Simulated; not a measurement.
# GaO2Cu, a composed functional: a self-consistent calculation at fixed positions

Program: an electronic-structure code (development build), plane waves with its own PAW datasets. The cell is strained, with displaced atoms. It was generated, and needn't be a real material.

## Input

Lengths are in Å, energies in eV and positions fractional. Keys for the starting density, mixing and convergence are left out.

```yaml
crystal:
  lattice:
    - [0.768724, -1.373203, -2.597999]
    - [0.010258, 1.573884, -2.593742]
    - [5.196316, 1.393065, 2.586381]
  atoms:
    - { symbol: Ga, position: [0.508713, 0.486437, 0.499219] }
    - { symbol: O, position: [0.089208, 0.124584, 0.335669] }
    - { symbol: O, position: [0.880674, 0.899174, 0.653977] }
    - { symbol: Cu, position: [0.994625, 0.00318, 0.013568], spin: 1.0 }
kpoints:
  mp_grid: { grid: [4, 4, 2], shift: [0, 0, 0] }
magnetization:
  spin_polarized: true
scf:
  occupations: { method: fermi_dirac, width: 0.0239 }
hamiltonian:
  pseudopotentials: { kind: paw }
  xc:
    exchange: pbe
    correlation: pbe
    exx: { coeff: 0.354, omega: 0.333 }
basis:
  ecutwfc: 420
```

## Result

The hybrid ran on the mesh above. Its free energy and density were then corrected to a 7×7×3 mesh, by adding the change that a PBE run showed between the two meshes.

- Free energy: -11542.0568 eV per cell, -2885.5142 eV per atom (its zero depends on the PAW datasets)
- Valence electrons: 44
- k-points at the start of the run: 20
- Spin: collinear, with every site's spin moment under 0.01 μB

Electrons near each atom are the smooth valence density's integral over a sphere (radii in Å: Ga 1.40, O 0.95, Cu 1.40). The spheres may overlap, only waves up to 11 Å⁻¹ are summed, and the values aren't ionic charges.

| Atom | Electrons |
|---|---|
| Ga 1 | 13.00 |
| O 2 | 5.84 |
| O 3 | 5.81 |
| Cu 4 | 18.67 |

Long-wave Fourier components of the smooth valence density, as the integral over the cell of the density times exp(-iG·r), in electrons:

| h k l | d, Å | Re | Im |
|---|---|---|---|
| 0 0 1 | 5.712 | -0.06 | -1.74 |
| 0 0 2 | 2.856 | 19.2 | -2.60 |
| 0 1 0 | 2.605 | 11.5 | -1.45 |
| 1 0 0 | 2.602 | 11.8 | 1.53 |
| 1 1 -1 | 2.595 | 11.0 | 1.06 |
| 1 0 -1 | 2.523 | 22.1 | 1.15 |
| 1 1 0 | 2.514 | 23.1 | 0.46 |
| 0 1 -1 | 2.509 | 22.5 | 1.40 |
| 0 1 1 | 2.252 | 13.3 | -0.34 |
| 1 0 1 | 2.238 | 13.5 | -1.88 |
| 1 1 -2 | 2.236 | 13.0 | 2.76 |
| 1 0 -2 | 2.096 | -1.31 | 2.72 |
| 1 1 1 | 2.088 | -1.42 | -1.43 |
| 0 1 -2 | 2.077 | -1.26 | 2.05 |

This state isn't known to be the ground state.
